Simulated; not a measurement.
# Li2SnCu, r2SCAN: a self-consistent calculation at fixed positions

Program: an electronic-structure code (development build), plane waves with its own PAW datasets. The cell is strained, with displaced atoms. It was generated, and needn't be a real material.

## Input

Lengths are in Å, energies in eV and positions fractional. Keys for the starting density, mixing and convergence are left out.

```yaml
crystal:
  lattice:
    - [-0.12923, 3.186528, 3.078448]
    - [3.086688, -0.04081, 2.990028]
    - [3.20582, 3.21724, -0.159942]
  atoms:
    - { symbol: Li, position: [0.532679, 0.497313, 0.480347] }
    - { symbol: Sn, position: [0.975184, 0.989231, 0.979353] }
    - { symbol: Cu, position: [0.752962, 0.78337, 0.730775] }
    - { symbol: Li, position: [0.284275, 0.208637, 0.281207] }
kpoints:
  mp_grid: { grid: [5, 5, 5], shift: [0.5, 0.5, 0.0] }
magnetization:
  spin_polarized: false
scf:
  occupations: { method: fermi_dirac }
  lower_state_search: "off"
hamiltonian:
  pseudopotentials: { kind: paw }
  xc: r2scan
basis:
  ecutwfc: 500
```

## Result

- Free energy: -13081.0832 eV per cell, -3270.2708 eV per atom (its zero depends on the PAW datasets)
- Energy extrapolated to zero smearing: -13081.0616 eV per cell
- Valence electrons: 39
- k-points at the start of the run: 63
- Spin: not polarised

Electrons near each atom are the smooth valence density's integral over a sphere (radii in Å: Li 1.40, Sn 1.40, Cu 1.40). The spheres may overlap, only waves up to 11 Å⁻¹ are summed, and the values aren't ionic charges.

| Atom | Electrons |
|---|---|
| Li 1 | 2.73 |
| Sn 2 | 12.37 |
| Cu 3 | 18.50 |
| Li 4 | 2.81 |

Long-wave Fourier components of the smooth valence density, as the integral over the cell of the density times exp(-iG·r), in electrons:

| h k l | d, Å | Re | Im |
|---|---|---|---|
| 0 0 1 | 3.793 | 5.25 | 14.8 |
| 1 0 0 | 3.744 | 7.35 | 15.8 |
| 0 1 0 | 3.605 | 11.2 | 14.0 |
| 1 1 1 | 3.543 | 5.34 | -10.2 |
| 1 0 1 | 3.222 | -6.50 | 1.52 |
| 0 1 1 | 3.203 | -6.51 | 3.18 |
| 1 1 0 | 3.107 | -6.26 | 4.79 |
| 1 0 -1 | 2.323 | 21.8 | -2.14 |
| 1 -1 0 | 2.277 | 21.3 | 1.84 |
| 1 1 2 | 2.267 | 20.8 | 2.50 |
| 0 1 -1 | 2.262 | 20.8 | -3.88 |
| 2 1 1 | 2.211 | 20.2 | 0.33 |
| 1 2 1 | 2.147 | 19.6 | -1.33 |
| 0 1 2 | 1.973 | 3.91 | -8.51 |

This state isn't known to be the ground state.
